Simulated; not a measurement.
# SbMn2Na3O6, r2SCAN +U: a self-consistent calculation at fixed positions

Program: an electronic-structure code (development build), plane waves with its own PAW datasets. The cell is a known structure type with other elements put in, then strained and with its atoms displaced. It was generated, and needn't be a real material.

## Input

Lengths are in Å, energies in eV and positions fractional. Keys for the starting density, mixing and convergence are left out.

```yaml
crystal:
  lattice:
    - [2.76029, 4.61954, 0.02599]
    - [2.727889, -4.600817, -0.101937]
    - [1.911582, -0.0683, -5.60324]
  atoms:
    - { symbol: Sb, position: [0.05742, 0.029908, 0.953193] }
    - { symbol: Mn, position: [0.650891, 0.330944, 0.005278] }
    - { symbol: Mn, position: [0.319631, 0.651428, 0.026699] }
    - { symbol: Na, position: [0.435225, 0.476081, 0.479658] }
    - { symbol: Na, position: [0.821778, 0.175762, 0.4804] }
    - { symbol: Na, position: [0.139816, 0.847473, 0.474103] }
    - { symbol: O, position: [0.627933, 0.970872, 0.212745] }
    - { symbol: O, position: [0.982171, 0.346846, 0.821382] }
    - { symbol: O, position: [0.398549, 0.0566, 0.793245] }
    - { symbol: O, position: [0.97521, 0.629065, 0.238998] }
    - { symbol: O, position: [0.719614, 0.730936, 0.764451] }
    - { symbol: O, position: [0.235664, 0.252002, 0.244893] }
kpoints:
  mp_grid: { grid: [4, 4, 3], shift: [0.0, 0.0, 0.5] }
magnetization:
  spin_polarized: false
scf:
  occupations: { method: fermi_dirac }
  lower_state_search: "off"
hamiltonian:
  pseudopotentials: { kind: paw }
  xc: r2scan
  hubbard:
    projectors: all-electron-ortho-atomic
    sites: [{ species: Mn, l: d, u_eff: 4.15 }]
basis:
  ecutwfc: 500
```

## Result

- Free energy: -22177.3167 eV per cell, -1848.1097 eV per atom (its zero depends on the PAW datasets)
- Energy extrapolated to zero smearing: -22177.2710 eV per cell
- Valence electrons: 108
- k-points at the start of the run: 26
- Spin: not polarised

Electrons near each atom are the smooth valence density's integral over a sphere (radii in Å: Sb 1.40, Mn 1.40, Na 1.40, O 0.95). The spheres may overlap, only waves up to 11 Å⁻¹ are summed, and the values aren't ionic charges.

| Atom | Electrons |
|---|---|
| Sb 1 | 13.44 |
| Mn 2 | 14.63 |
| Mn 3 | 14.41 |
| Na 4 | 8.49 |
| Na 5 | 8.59 |
| Na 6 | 8.74 |
| O 7 | 5.64 |
| O 8 | 5.75 |
| O 9 | 5.78 |
| O 10 | 5.66 |
| O 11 | 5.60 |
| O 12 | 5.69 |

Eigenvalues of the Hubbard occupation matrices (for one spin):

- Mn 2 3d: 0.10 0.22 0.44 0.99 0.99
- Mn 3 3d: 0.10 0.17 0.50 0.99 0.99

Long-wave Fourier components of the smooth valence density, as its integral over the cell times exp(-iG·r), in electrons:

| h k l | d, Å | Re | Im |
|---|---|---|---|
| 0 0 1 | 5.575 | 20.4 | -3.19 |
| 1 -1 0 | 4.609 | -1.35 | -1.12 |
| 1 0 0 | 4.539 | 1.33 | -4.99 |
| 0 1 0 | 4.479 | 0.96 | -5.86 |
| 0 1 1 | 4.166 | -0.19 | 1.61 |
| 1 0 1 | 4.136 | -7.33 | -0.81 |
| 1 -1 -1 | 3.601 | -6.45 | -5.31 |
| 1 -1 1 | 3.505 | -1.70 | 2.26 |
| 1 0 -1 | 3.116 | 0.79 | -2.58 |
| 0 1 -1 | 3.065 | -3.77 | -5.72 |
| 0 0 2 | 2.787 | 21.6 | 9.50 |
| 0 1 2 | 2.776 | 0.71 | 1.57 |
| 1 0 2 | 2.745 | -1.76 | 2.85 |
| 1 1 1 | 2.720 | 16.5 | -7.68 |

This state isn't known to be the ground state.
